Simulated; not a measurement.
# Mn8Y4, r2SCAN +U: a self-consistent calculation at fixed positions

Program: an electronic-structure code (development build), plane waves with its own PAW datasets. The cell is a known structure type with other elements put in, then strained and with its atoms displaced. It was generated, and needn't be a real material.

## Input

Lengths are in Å, energies in eV and positions fractional. Keys for the starting density, mixing and convergence are left out.

```yaml
crystal:
  lattice:
    - [2.630102, 4.568537, 0.078727]
    - [-2.761426, 4.644357, 0.008352]
    - [0.115563, 0.082558, 8.633935]
  atoms:
    - { symbol: Mn, position: [0.812666, 0.829027, 0.228983] }
    - { symbol: Mn, position: [0.151041, 0.622162, 0.749771] }
    - { symbol: Mn, position: [0.297608, 0.799618, 0.237038] }
    - { symbol: Mn, position: [0.242411, 0.122003, 0.728996] }
    - { symbol: Mn, position: [0.898333, 0.244069, 0.235531] }
    - { symbol: Mn, position: [0.614919, 0.193678, 0.759622] }
    - { symbol: Mn, position: [0.972448, 0.02794, 0.992406] }
    - { symbol: Mn, position: [0.066419, 0.040267, 0.498687] }
    - { symbol: "Y", position: [0.385324, 0.353945, 0.439623] }
    - { symbol: "Y", position: [0.583529, 0.717794, 0.938903] }
    - { symbol: "Y", position: [0.339552, 0.319002, 0.050514] }
    - { symbol: "Y", position: [0.742461, 0.625686, 0.577931] }
kpoints:
  mp_grid: { grid: [4, 4, 2], shift: [0.5, 0.0, 0.5] }
magnetization:
  spin_polarized: false
scf:
  occupations: { method: gaussian, width: 0.168 }
  lower_state_search: "off"
hamiltonian:
  pseudopotentials: { kind: paw }
  xc: r2scan
  hubbard:
    projectors: all-electron-ortho-atomic
    sites: [{ species: Mn, l: d, u_eff: 3.66 }]
basis:
  ecutwfc: 500
```

## Result

- Free energy: -46631.5241 eV per cell, -3885.9603 eV per atom (its zero depends on the PAW datasets)
- Energy extrapolated to zero smearing: -46631.4491 eV per cell
- Valence electrons: 164
- k-points at the start of the run: 16
- Spin: not polarised

Electrons near each atom are the smooth valence density's integral over a sphere (radii in Å: Mn 1.40, Y 1.40). The spheres may overlap, only waves up to 11 Å⁻¹ are summed, and the values aren't ionic charges.

| Atom | Electrons |
|---|---|
| Mn 1 | 14.41 |
| Mn 2 | 14.53 |
| Mn 3 | 14.64 |
| Mn 4 | 14.82 |
| Mn 5 | 14.67 |
| Mn 6 | 14.71 |
| Mn 7 | 14.58 |
| Mn 8 | 14.49 |
| Y 9 | 8.98 |
| Y 10 | 9.07 |
| Y 11 | 9.06 |
| Y 12 | 9.02 |

Eigenvalues of the Hubbard occupation matrices (for one spin):

- Mn 1 3d: 0.11 0.16 0.84 0.88 0.90
- Mn 2 3d: 0.13 0.15 0.83 0.88 0.90
- Mn 3 3d: 0.15 0.20 0.84 0.85 0.90
- Mn 4 3d: 0.16 0.34 0.79 0.82 0.85
- Mn 5 3d: 0.18 0.18 0.82 0.85 0.89
- Mn 6 3d: 0.21 0.22 0.80 0.85 0.86
- Mn 7 3d: 0.11 0.19 0.86 0.87 0.89
- Mn 8 3d: 0.11 0.19 0.83 0.87 0.91

Long-wave Fourier components of the smooth valence density, as its integral over the cell times exp(-iG·r), in electrons:

| h k l | d, Å | Re | Im |
|---|---|---|---|
| 0 0 1 | 8.630 | 3.95 | 2.26 |
| 0 1 0 | 4.710 | 24.8 | -6.95 |
| 1 1 0 | 4.604 | 18.7 | 0.82 |
| 1 0 0 | 4.594 | 16.9 | -10.5 |
| 0 0 2 | 4.315 | -27.8 | -8.20 |
| 0 1 -1 | 4.158 | -7.67 | 9.44 |
| 0 1 1 | 4.111 | 17.1 | -1.95 |
| 1 0 1 | 4.111 | 9.73 | -5.15 |
| 1 1 1 | 4.096 | -8.51 | -6.28 |
| 1 1 -1 | 4.030 | 15.3 | 19.7 |
| 1 0 -1 | 4.001 | -14.9 | 17.0 |
| 0 1 -2 | 3.203 | 0.36 | -3.97 |
| 1 0 2 | 3.198 | 3.85 | -3.91 |
| 1 1 2 | 3.180 | 1.44 | -5.62 |

This state isn't known to be the ground state.
